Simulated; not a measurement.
# Li2SnAg, PBE: a self-consistent calculation at fixed positions

Program: an electronic-structure code (development build), plane waves with its own PAW datasets. The cell is strained, with displaced atoms. It was generated, and needn't be a real material.

## Input

Lengths are in Å, energies in eV and positions fractional. Keys for the starting density, mixing and convergence are left out.

```yaml
crystal:
  lattice:
    - [-0.009737, 3.288114, 3.314731]
    - [3.250621, -0.004106, 3.309099]
    - [3.255149, 3.287011, -0.008634]
  atoms:
    - { symbol: Li, position: [0.232037, 0.270844, 0.256087] }
    - { symbol: Li, position: [0.716269, 0.716472, 0.779009] }
    - { symbol: Sn, position: [0.494894, 0.498471, 0.494506] }
    - { symbol: Ag, position: [0.004717, 0.00563, 0.990416] }
kpoints:
  mp_grid: { grid: [5, 5, 5], shift: [0.5, 0.0, 0.5] }
magnetization:
  spin_polarized: false
scf:
  occupations: { method: fermi_dirac }
  lower_state_search: "off"
hamiltonian:
  pseudopotentials: { kind: paw }
  xc: pbe
basis:
  ecutwfc: 420
```

## Result

- Free energy: -14025.2998 eV per cell, -3506.3250 eV per atom (its zero depends on the PAW datasets)
- Energy extrapolated to zero smearing: -14025.2724 eV per cell
- Valence electrons: 39
- k-points at the start of the run: 63
- Spin: not polarised

Electrons near each atom are the smooth valence density's integral over a sphere (radii in Å: Li 1.40, Sn 1.40, Ag 1.40). The spheres may overlap, only waves up to 11 Å⁻¹ are summed, and the values aren't ionic charges.

| Atom | Electrons |
|---|---|
| Li 1 | 2.82 |
| Li 2 | 2.84 |
| Sn 3 | 12.22 |
| Ag 4 | 17.98 |

Long-wave Fourier components of the smooth valence density, as the integral over the cell of the density times exp(-iG·r), in electrons:

| h k l | d, Å | Re | Im |
|---|---|---|---|
| 1 0 0 | 3.803 | 4.62 | -0.78 |
| 0 0 1 | 3.801 | 5.13 | 0.51 |
| 0 1 0 | 3.794 | 4.09 | -0.64 |
| 1 1 1 | 3.788 | 5.50 | -0.75 |
| 1 1 0 | 3.316 | 18.5 | -1.31 |
| 1 0 1 | 3.290 | 18.3 | 0.79 |
| 0 1 1 | 3.258 | 18.2 | 1.00 |
| 0 1 -1 | 2.337 | 19.4 | -0.66 |
| 2 1 1 | 2.334 | 19.3 | 1.12 |
| 1 0 -1 | 2.329 | 19.3 | -0.07 |
| 1 2 1 | 2.319 | 19.2 | 0.53 |
| 1 -1 0 | 2.317 | 19.4 | 0.58 |
| 1 1 2 | 2.313 | 19.3 | 1.18 |
| 1 1 -1 | 1.998 | 2.26 | -1.34 |

This state isn't known to be the ground state.
